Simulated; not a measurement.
# Y4P4, PBE: a self-consistent calculation at fixed positions

Program: an electronic-structure code (development build), plane waves with its own PAW datasets. The cell is a known structure type with other elements put in, then strained and with its atoms displaced. It was generated, and needn't be a real material.

## Input

Lengths are in Å, energies in eV and positions fractional. Keys for the starting density, mixing and convergence are left out.

```yaml
crystal:
  lattice:
    - [6.81836, 0.017781, -0.019157]
    - [0.016346, 6.169339, -0.071039]
    - [-0.009974, -0.040235, 3.510102]
  atoms:
    - { symbol: "Y", position: [0.180157, 0.000835, 0.25975] }
    - { symbol: "Y", position: [0.823535, 0.001811, 0.755021] }
    - { symbol: "Y", position: [0.682334, 0.502732, 0.738308] }
    - { symbol: "Y", position: [0.331912, 0.493733, 0.252611] }
    - { symbol: P, position: [0.622415, 0.199248, 0.256016] }
    - { symbol: P, position: [0.376774, 0.803576, 0.746952] }
    - { symbol: P, position: [0.123167, 0.30114, 0.75301] }
    - { symbol: P, position: [0.885753, 0.700251, 0.243971] }
kpoints:
  mp_grid: { grid: [3, 3, 5], shift: [0.5, 0.5, 0.5] }
magnetization:
  spin_polarized: false
scf:
  occupations: { method: fermi_dirac }
  lower_state_search: "off"
hamiltonian:
  pseudopotentials: { kind: paw }
  xc: pbe
basis:
  ecutwfc: 420
```

## Result

- Free energy: -18421.0039 eV per cell, -2302.6255 eV per atom (its zero depends on the PAW datasets)
- Energy extrapolated to zero smearing: -18420.9918 eV per cell
- Valence electrons: 64
- k-points at the start of the run: 23
- Spin: not polarised

Electrons near each atom are the smooth valence density's integral over a sphere (radii in Å: Y 1.40, P 1.39). The spheres may overlap, only waves up to 11 Å⁻¹ are summed, and the values aren't ionic charges.

| Atom | Electrons |
|---|---|
| Y 1 | 9.40 |
| Y 2 | 9.37 |
| Y 3 | 9.36 |
| Y 4 | 9.37 |
| P 5 | 4.92 |
| P 6 | 4.89 |
| P 7 | 4.89 |
| P 8 | 4.88 |

Long-wave Fourier components of the smooth valence density, as its integral over the cell times exp(-iG·r), in electrons:

| h k l | d, Å | Re | Im |
|---|---|---|---|
| 1 0 0 | 6.818 | -0.17 | 0.08 |
| 0 1 0 | 6.168 | 0.10 | -0.36 |
| 1 1 0 | 4.586 | 10.3 | -0.18 |
| 1 -1 0 | 4.562 | 10.7 | -0.58 |
| 0 0 1 | 3.509 | -0.78 | -0.02 |
| 2 0 0 | 3.409 | -14.5 | 0.80 |
| 1 0 -1 | 3.127 | 14.5 | -0.34 |
| 1 0 1 | 3.113 | -13.8 | 0.68 |
| 0 2 0 | 3.084 | 15.2 | 0.16 |
| 0 1 -1 | 3.081 | 0.53 | 0.04 |
| 0 1 1 | 3.021 | 0.00 | 0.11 |
| 2 1 0 | 2.990 | -7.43 | -0.07 |
| 2 -1 0 | 2.977 | 6.52 | -0.64 |
| 1 2 0 | 2.815 | 2.99 | -0.07 |

This state isn't known to be the ground state.
